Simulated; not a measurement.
# Cu2O4Cr2, PBE +U: a self-consistent calculation at fixed positions

Program: an electronic-structure code (development build), plane waves with its own PAW datasets. The cell is strained, with displaced atoms. It was generated, and needn't be a real material.

## Input

Lengths are in Å, energies in eV and positions fractional. Keys for the starting density, mixing and convergence are left out.

```yaml
crystal:
  lattice:
    - [2.820755, -0.091921, -0.066885]
    - [-1.489983, 2.56217, -0.101186]
    - [-0.256384, -0.595896, 12.040935]
  atoms:
    - { symbol: Cu, position: [0.320483, 0.659784, 0.248657] }
    - { symbol: Cu, position: [0.659603, 0.325745, 0.751368] }
    - { symbol: O, position: [0.299692, 0.612091, 0.083629] }
    - { symbol: O, position: [0.639175, 0.332074, 0.595582] }
    - { symbol: O, position: [0.345151, 0.741291, 0.40809] }
    - { symbol: O, position: [0.707795, 0.441145, 0.904695] }
    - { symbol: Cr, position: [0.966748, 0.974892, 0.016939] }
    - { symbol: Cr, position: [0.011254, 0.073355, 0.509364] }
kpoints:
  mp_grid: { grid: [7, 7, 2], shift: [0.5, 0.5, 0.5] }
magnetization:
  spin_polarized: true
scf:
  occupations: { method: fermi_dirac, width: 0.0183 }
hamiltonian:
  pseudopotentials: { kind: paw }
  xc: pbe
  hubbard:
    projectors: all-electron-ortho-atomic
    sites:
      - { species: Cr, l: d, u_eff: 2.04 }
      - { species: Cu, l: d, u_eff: 5.77 }
basis:
  ecutwfc: 420
```

## Result

- Free energy: -22269.9733 eV per cell, -2783.7467 eV per atom (its zero depends on the PAW datasets)
- Energy extrapolated to zero smearing: -22269.9733 eV per cell
- Valence electrons: 90
- k-points at the start of the run: 49
- Spin: collinear
- Total spin moment of the cell: about 0.0 μB

Electrons near each atom are the smooth valence density's integral over a sphere (radii in Å: Cu 1.40, O 0.95, Cr 1.40). The spheres may overlap, only waves up to 11 Å⁻¹ are summed, and the values aren't ionic charges. The spin moments are the program's own, from other spheres that don't overlap.

| Atom | Electrons | Spin moment, μB |
|---|---|---|
| Cu 1 | 18.63 | -0.01 |
| Cu 2 | 18.90 | 0.00 |
| O 3 | 5.92 | 0.02 |
| O 4 | 5.84 | 0.00 |
| O 5 | 5.71 | -0.03 |
| O 6 | 5.72 | -0.03 |
| Cr 7 | 14.94 | -2.08 |
| Cr 8 | 14.44 | 2.19 |

Long-wave Fourier components of the smooth valence density, as its integral over the cell times exp(-iG·r), in electrons:

| h k l | d, Å | Re | Im |
|---|---|---|---|
| 0 0 1 | 11.980 | 0.43 | -0.14 |
| 0 0 2 | 5.990 | -1.75 | -3.66 |
| 0 0 3 | 3.994 | -0.39 | -1.66 |
| 0 0 4 | 2.995 | 34.8 | -6.50 |
| 1 -1 0 | 2.527 | -4.34 | 1.77 |
| 0 1 -1 | 2.502 | -32.7 | 6.44 |
| 0 1 0 | 2.502 | -6.57 | -1.32 |
| 1 -1 1 | 2.477 | 32.3 | -0.31 |
| 1 -1 -1 | 2.468 | -27.1 | -3.07 |
| 0 1 -2 | 2.400 | 27.0 | 1.06 |
| 0 1 1 | 2.399 | 25.5 | 4.48 |
| 0 0 5 | 2.396 | 0.70 | -3.44 |
| 1 0 0 | 2.385 | -3.54 | 0.10 |
| 1 0 -1 | 2.381 | 31.0 | 4.19 |

This state isn't known to be the ground state.
